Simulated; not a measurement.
# LaAs, a composed functional: a self-consistent calculation at fixed positions

Program: an electronic-structure code (development build), plane waves with its own PAW datasets. The cell is a known structure type with other elements put in, at an estimated volume, with no exact symmetry. It was generated, and needn't be a real material.

## Input

Lengths are in Å, energies in eV and positions fractional. Keys for the starting density, mixing and convergence are left out.

```yaml
crystal:
  lattice:
    - [0.14700193, 3.076326, 3.10206216]
    - [3.14098783, 0.10095401, 3.14811008]
    - [3.12006635, 3.10145143, 0.12187549]
  atoms:
    - { symbol: La, position: [0.484684, 0.573315, 0.438829] }
    - { symbol: As, position: [0.938598, 0.006588, 0.078388] }
kpoints:
  mp_grid: { grid: [5, 5, 5], shift: [0.5, 0.5, 0.5] }
magnetization:
  spin_polarized: false
scf:
  occupations: { method: fermi_dirac, width: 0.0154 }
  lower_state_search: "off"
hamiltonian:
  pseudopotentials: { kind: paw }
  xc: { exchange: slater, correlation: pbe }
basis:
  ecutwfc: 420
```

## Result

- Free energy: -10750.7477 eV per cell, -5375.3739 eV per atom (its zero depends on the PAW datasets)
- Energy extrapolated to zero smearing: -10750.7477 eV per cell
- Valence electrons: 26
- k-points at the start of the run: 63
- Spin: not polarised

Electrons near each atom are the smooth valence density's integral over a sphere (radii in Å: La 1.40, As 1.40). The spheres may overlap, only waves up to 11 Å⁻¹ are summed, and the values aren't ionic charges.

| Atom | Electrons |
|---|---|
| La 1 | 8.24 |
| As 2 | 14.19 |

Long-wave Fourier components of the smooth valence density, as its integral over the cell times exp(-iG·r), in electrons:

| h k l | d, Å | Re | Im |
|---|---|---|---|
| 1 1 1 | 3.667 | 5.92 | -1.79 |
| 0 1 0 | 3.509 | 6.58 | 1.80 |
| 0 0 1 | 3.479 | 5.12 | -7.16 |
| 1 0 0 | 3.440 | 5.27 | 3.66 |
| 1 1 0 | 3.060 | 13.4 | 2.03 |
| 0 1 1 | 3.052 | 12.9 | -5.53 |
| 1 0 1 | 3.036 | 13.7 | 0.74 |
| 1 2 1 | 2.222 | 9.54 | -2.34 |
| 1 1 2 | 2.197 | 8.05 | -3.89 |
| 2 1 1 | 2.181 | 9.38 | 2.03 |
| 0 1 -1 | 2.131 | 7.99 | 1.97 |
| 1 -1 0 | 2.110 | 8.27 | 4.00 |
| 1 0 -1 | 2.105 | 6.42 | 5.28 |
| 1 2 2 | 1.893 | 4.02 | -4.15 |

This state isn't known to be the ground state.
